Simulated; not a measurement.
# CaO, a composed functional: a self-consistent calculation at fixed positions

Program: an electronic-structure code (development build), plane waves with its own PAW datasets. The cell matches entry 9006716 of the Crystallography Open Database, at 1.020 times its volume per atom.

## Input

Lengths are in Å, energies in eV and positions fractional. Keys for the starting density, mixing and convergence are left out.

```yaml
crystal:
  lattice:
    - [0.0, 2.43702857, 2.43702857]
    - [2.43702857, 0.0, 2.43702857]
    - [2.43702857, 2.43702857, 0.0]
  atoms:
    - { symbol: Ca, position: [0.0, 0.0, 0.0] }
    - { symbol: O, position: [0.5, 0.5, 0.5] }
kpoints:
  mp_grid: { grid: [6, 6, 6], shift: [0.0, 0.0, 0.0] }
magnetization:
  spin_polarized: false
scf:
  occupations: { method: fermi_dirac }
  lower_state_search: "off"
hamiltonian:
  pseudopotentials: { kind: paw }
  xc: { exchange: rpbe, correlation: none }
basis:
  ecutwfc: 420
```

## Result

- Free energy: -2363.8834 eV per cell, -1181.9417 eV per atom (its zero depends on the PAW datasets)
- Energy extrapolated to zero smearing: -2363.8834 eV per cell
- Valence electrons: 16
- k-points at the start of the run: 16
- Spin: not polarised

Electrons near each atom are the smooth valence density's integral over a sphere (radii in Å: Ca 1.40, O 0.95). The spheres may overlap, only waves up to 11 Å⁻¹ are summed, and the values aren't ionic charges.

| Atom | Electrons |
|---|---|
| Ca 1 | 8.59 |
| O 2 | 5.68 |

Long-wave Fourier components of the smooth valence density, as its integral over the cell times exp(-iG·r), in electrons:

| h k l | d, Å | Re | Im |
|---|---|---|---|
| 0 0 1 | 2.814 | 0.95 | 0.00 |
| 0 1 0 | 2.814 | 0.95 | 0.00 |
| 1 0 0 | 2.814 | 0.95 | 0.00 |
| 1 1 1 | 2.814 | 0.95 | 0.00 |
| 0 1 1 | 2.437 | 8.57 | 0.00 |
| 1 0 1 | 2.437 | 8.57 | 0.00 |
| 1 1 0 | 2.437 | 8.57 | 0.00 |
| 0 1 -1 | 1.723 | 5.08 | 0.00 |
| 1 0 -1 | 1.723 | 5.08 | 0.00 |
| 1 1 2 | 1.723 | 5.08 | 0.00 |
| 1 2 1 | 1.723 | 5.08 | 0.00 |
| 1 -1 0 | 1.723 | 5.08 | 0.00 |
| 2 1 1 | 1.723 | 5.08 | 0.00 |
| 0 1 2 | 1.470 | 0.24 | 0.00 |

This state isn't known to be the ground state.
